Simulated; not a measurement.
# H3MgK, BLYP: a self-consistent calculation at fixed positions

Program: an electronic-structure code (development build), plane waves with its own PAW datasets. The cell is disordered. It was generated, and needn't be a real material.

## Input

Lengths are in Å, energies in eV and positions fractional. Keys for the starting density, mixing and convergence are left out.

```yaml
crystal:
  lattice:
    - [4.623867, -0.106054, 0.942941]
    - [0.44319, 3.780216, -0.238527]
    - [-0.016242, 0.090721, 3.903024]
  atoms:
    - { symbol: H, position: [0.014562, 0.913939, 0.737888] }
    - { symbol: H, position: [0.270747, 0.944246, 0.529633] }
    - { symbol: H, position: [0.522394, 0.800142, 0.353339] }
    - { symbol: Mg, position: [0.95148, 0.639151, 0.307088] }
    - { symbol: K, position: [0.540408, 0.238962, 0.914461] }
kpoints:
  mp_grid: { grid: [4, 5, 5], shift: [0.5, 0.0, 0.5] }
magnetization:
  spin_polarized: false
scf:
  occupations: { method: fermi_dirac }
  lower_state_search: "off"
hamiltonian:
  pseudopotentials: { kind: paw }
  xc: blyp
basis:
  ecutwfc: 420
```

## Result

- Free energy: -3515.8456 eV per cell, -703.1691 eV per atom (its zero depends on the PAW datasets)
- Energy extrapolated to zero smearing: -3515.8309 eV per cell
- Valence electrons: 22
- k-points at the start of the run: 50
- Spin: not polarised

Electrons near each atom are the smooth valence density's integral over a sphere (radii in Å: H 0.66, Mg 1.40, K 1.40). The spheres may overlap, only waves up to 11 Å⁻¹ are summed, and the values aren't ionic charges.

| Atom | Electrons |
|---|---|
| H 1 | 0.62 |
| H 2 | 0.58 |
| H 3 | 0.64 |
| Mg 4 | 8.93 |
| K 5 | 7.94 |

Long-wave Fourier components of the smooth valence density, as its integral over the cell times exp(-iG·r), in electrons:

| h k l | d, Å | Re | Im |
|---|---|---|---|
| 1 0 0 | 4.611 | 1.40 | 3.44 |
| 0 0 1 | 3.823 | 1.13 | -3.95 |
| 0 1 0 | 3.796 | -2.88 | 1.39 |
| 1 0 1 | 3.281 | -4.78 | -6.84 |
| 1 1 0 | 3.067 | -4.70 | 7.85 |
| 1 -1 0 | 2.811 | -3.93 | -11.2 |
| 0 1 -1 | 2.773 | -6.34 | -11.3 |
| 1 0 -1 | 2.692 | -7.14 | 7.89 |
| 0 1 1 | 2.620 | 8.17 | -1.51 |
| 1 1 1 | 2.500 | 3.07 | 9.55 |
| 1 -1 1 | 2.465 | -2.64 | 1.03 |
| 2 0 0 | 2.306 | 9.04 | 1.63 |
| 1 1 -1 | 2.297 | 1.82 | -3.23 |
| 2 0 1 | 2.175 | 4.98 | -5.71 |

This state isn't known to be the ground state.
